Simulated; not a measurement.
# B4Au2Rb2Na4, PBE: a self-consistent calculation at fixed positions

Program: an electronic-structure code (development build), plane waves with its own PAW datasets. The cell is a known structure type with other elements put in, at an estimated volume. It was generated, and needn't be a real material.

## Input

Lengths are in Å, energies in eV and positions fractional. Keys for the starting density, mixing and convergence are left out.

```yaml
crystal:
  lattice:
    - [9.913637, 0.0, 0.0]
    - [0.0, 5.582438, 0.0]
    - [0.0, 0.0, 4.080653]
  atoms:
    - { symbol: B, position: [0.6563, 0.2745, 0.5] }
    - { symbol: B, position: [0.3437, 0.7255, 0.5] }
    - { symbol: B, position: [0.1563, 0.2255, 0.0] }
    - { symbol: B, position: [0.8437, 0.7745, 0.0] }
    - { symbol: Au, position: [0.5, 0.5, 0.5] }
    - { symbol: Au, position: [0.0, 0.0, 0.0] }
    - { symbol: Rb, position: [0.5, 0.0, 0.0] }
    - { symbol: Rb, position: [0.0, 0.5, 0.5] }
    - { symbol: Na, position: [0.73, 0.4211, 0.0] }
    - { symbol: Na, position: [0.27, 0.5789, 0.0] }
    - { symbol: Na, position: [0.23, 0.0789, 0.5] }
    - { symbol: Na, position: [0.77, 0.9211, 0.5] }
kpoints:
  mp_grid: { grid: [2, 3, 5], shift: [0.5, 0.5, 0.0] }
magnetization:
  spin_polarized: false
scf:
  occupations: { method: gaussian, width: 0.0322 }
  lower_state_search: "off"
hamiltonian:
  pseudopotentials: { kind: paw }
  xc: pbe
basis:
  ecutwfc: 420
```

## Result

- Free energy: -39389.6500 eV per cell, -3282.4708 eV per atom (its zero depends on the PAW datasets)
- Energy extrapolated to zero smearing: -39389.6496 eV per cell
- Valence electrons: 104
- k-points at the start of the run: 6
- Spin: not polarised

Electrons near each atom are the smooth valence density's integral over a sphere (radii in Å: B 1.15, Au 1.40, Rb 1.40, Na 1.40). The spheres may overlap, only waves up to 11 Å⁻¹ are summed, and the values aren't ionic charges.

| Atom | Electrons |
|---|---|
| B 1 | 2.68 |
| B 2 | 2.68 |
| B 3 | 2.68 |
| B 4 | 2.68 |
| Au 5 | 18.17 |
| Au 6 | 18.17 |
| Rb 7 | 7.55 |
| Rb 8 | 7.55 |
| Na 9 | 8.63 |
| Na 10 | 8.63 |
| Na 11 | 8.63 |
| Na 12 | 8.63 |

Long-wave Fourier components of the smooth valence density, as its integral over the cell times exp(-iG·r), in electrons:

| h k l | d, Å | Re | Im |
|---|---|---|---|
| 2 0 0 | 4.957 | 10.6 | 0.00 |
| 1 1 0 | 4.864 | 22.7 | 0.00 |
| 1 -1 0 | 4.864 | 22.7 | 0.00 |
| 1 0 1 | 3.773 | 17.4 | 0.00 |
| 1 0 -1 | 3.773 | 17.4 | 0.00 |
| 2 1 0 | 3.707 | -10.0 | 0.00 |
| 2 -1 0 | 3.707 | 10.0 | 0.00 |
| 0 1 1 | 3.294 | 11.1 | 0.00 |
| 0 1 -1 | 3.294 | 11.1 | 0.00 |
| 1 1 1 | 3.126 | 7.96 | 0.00 |
| 1 1 -1 | 3.126 | 7.96 | 0.00 |
| 1 -1 1 | 3.126 | -7.96 | 0.00 |
| 1 -1 -1 | 3.126 | -7.96 | 0.00 |
| 3 1 0 | 2.844 | 5.19 | 0.00 |

This state isn't known to be the ground state.
